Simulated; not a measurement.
# Ca3TaO6, Hartree-Fock: a self-consistent calculation at fixed positions

Program: an electronic-structure code (development build), plane waves with its own PAW datasets. The cell is a known structure type with other elements put in, at an estimated volume. It was generated, and needn't be a real material.

## Input

Lengths are in Å, energies in eV and positions fractional. Keys for the starting density, mixing and convergence are left out.

```yaml
crystal:
  lattice:
    - [0.0, 3.928595, 3.928595]
    - [3.928595, 0.0, 3.928595]
    - [3.928595, 3.928595, 0.0]
  atoms:
    - { symbol: Ca, position: [0.5, 0.5, 0.5] }
    - { symbol: Ta, position: [0.0, 0.0, 0.0] }
    - { symbol: O, position: [0.75, 0.25, 0.25] }
    - { symbol: O, position: [0.25, 0.75, 0.25] }
    - { symbol: O, position: [0.25, 0.75, 0.75] }
    - { symbol: O, position: [0.75, 0.25, 0.75] }
    - { symbol: O, position: [0.25, 0.25, 0.75] }
    - { symbol: O, position: [0.75, 0.75, 0.25] }
    - { symbol: Ca, position: [0.25, 0.25, 0.25] }
    - { symbol: Ca, position: [0.75, 0.75, 0.75] }
kpoints:
  mp_grid: { grid: [2, 2, 2], shift: [0, 0, 0] }
magnetization:
  spin_polarized: false
scf:
  occupations: { method: fermi_dirac }
hamiltonian:
  pseudopotentials: { kind: paw }
  xc: hf
basis:
  ecutwfc: 420
```

## Result

The hybrid ran on the mesh above. Its free energy and density were then corrected to a 4×4×4 mesh, by adding the change that a PBE run showed between the two meshes.

- Free energy: -18565.0421 eV per cell, -1856.5042 eV per atom (its zero depends on the PAW datasets)
- Valence electrons: 79
- k-points at the start of the run: 3
- Spin: not polarised

Electrons near each atom are the smooth valence density's integral over a sphere (radii in Å: Ca 1.40, Ta 1.40, O 0.95). The spheres may overlap, only waves up to 11 Å⁻¹ are summed, and the values aren't ionic charges.

| Atom | Electrons |
|---|---|
| Ca 1 | 10.19 |
| Ta 2 | 11.93 |
| O 3 | 5.88 |
| O 4 | 5.88 |
| O 5 | 5.88 |
| O 6 | 5.88 |
| O 7 | 5.88 |
| O 8 | 5.88 |
| Ca 9 | 8.19 |
| Ca 10 | 8.19 |

Long-wave Fourier components of the smooth valence density, as its integral over the cell times exp(-iG·r), in electrons:

| h k l | d, Å | Re | Im |
|---|---|---|---|
| 0 0 1 | 4.536 | 1.42 | 0.00 |
| 0 1 0 | 4.536 | 1.42 | 0.00 |
| 1 0 0 | 4.536 | 1.42 | 0.00 |
| 1 1 1 | 4.536 | 1.42 | 0.00 |
| 0 1 1 | 3.929 | 12.2 | 0.00 |
| 1 0 1 | 3.929 | 12.2 | 0.00 |
| 1 1 0 | 3.929 | 12.2 | 0.00 |
| 0 1 -1 | 2.778 | 12.7 | 0.00 |
| 1 0 -1 | 2.778 | 12.7 | 0.00 |
| 1 1 2 | 2.778 | 12.7 | 0.00 |
| 1 2 1 | 2.778 | 12.7 | 0.00 |
| 1 -1 0 | 2.778 | 12.7 | 0.00 |
| 2 1 1 | 2.778 | 12.7 | 0.00 |
| 0 1 2 | 2.369 | 0.05 | 0.00 |

This state isn't known to be the ground state.
